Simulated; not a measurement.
# Cm2O4, r2SCAN: a self-consistent calculation at fixed positions

Program: an electronic-structure code (development build), plane waves with its own PAW datasets. The cell is a known structure type with other elements put in, at an estimated volume. It was generated, and needn't be a real material.

## Input

Lengths are in Å, energies in eV and positions fractional. Keys for the starting density, mixing and convergence are left out.

```yaml
crystal:
  lattice:
    - [2.73654756, 2.73654756, 0.0]
    - [-2.73654756, 2.73654756, 0.0]
    - [0.0, 0.0, 5.47309513]
  atoms:
    - { symbol: Cm, position: [0.0, 0.0, 0.0], spin: 6.0 }
    - { symbol: Cm, position: [0.5, 0.5, 0.5], spin: 6.0 }
    - { symbol: O, position: [0.5, 0.0, 0.25] }
    - { symbol: O, position: [0.0, 0.5, 0.75] }
    - { symbol: O, position: [0.5, 0.0, 0.75] }
    - { symbol: O, position: [0.0, 0.5, 0.25] }
kpoints:
  mp_grid: { grid: [5, 5, 4], shift: [0.0, 0.0, 0.5] }
magnetization:
  spin_polarized: true
scf:
  occupations: { method: fermi_dirac, width: 0.014 }
hamiltonian:
  pseudopotentials: { kind: paw }
  xc: r2scan
basis:
  ecutwfc: 500
```

## Result

- Free energy: -34680.8401 eV per cell, -5780.1400 eV per atom (its zero depends on the PAW datasets)
- Energy extrapolated to zero smearing: -34680.8392 eV per cell
- Valence electrons: 60
- k-points at the start of the run: 12
- Spin: collinear
- Total spin moment of the cell: about 12.0 μB

Electrons near each atom are the smooth valence density's integral over a sphere (radii in Å: Cm 1.40, O 0.95). The spheres may overlap, only waves up to 11 Å⁻¹ are summed, and the values aren't ionic charges. The spin moments are the program's own, from other spheres that don't overlap.

| Atom | Electrons | Spin moment, μB |
|---|---|---|
| Cm 1 | 15.34 | 5.99 |
| Cm 2 | 15.34 | 5.99 |
| O 3 | 5.69 | -0.21 |
| O 4 | 5.69 | -0.21 |
| O 5 | 5.69 | -0.21 |
| O 6 | 5.69 | -0.21 |

Long-wave Fourier components of the smooth valence density, as its integral over the cell times exp(-iG·r), in electrons:

| h k l | d, Å | Re | Im |
|---|---|---|---|
| 1 0 1 | 3.160 | 20.1 | 0.00 |
| 1 0 -1 | 3.160 | 20.1 | 0.00 |
| 0 1 1 | 3.160 | 20.1 | 0.00 |
| 0 1 -1 | 3.160 | 20.1 | 0.00 |
| 0 0 2 | 2.736 | 0.17 | 0.00 |
| 1 1 0 | 2.736 | 0.18 | 0.00 |
| 1 -1 0 | 2.736 | 0.18 | 0.00 |
| 1 1 2 | 1.935 | 21.7 | 0.00 |
| 1 1 -2 | 1.935 | 21.7 | 0.00 |
| 1 -1 2 | 1.935 | 21.7 | 0.00 |
| 1 -1 -2 | 1.935 | 21.7 | 0.00 |
| 2 0 0 | 1.935 | 21.7 | 0.00 |
| 0 2 0 | 1.935 | 21.7 | 0.00 |
| 0 1 3 | 1.650 | 7.07 | 0.00 |

This state isn't known to be the ground state. An open f shell has many self-consistent states, and a run often ends in a higher one.
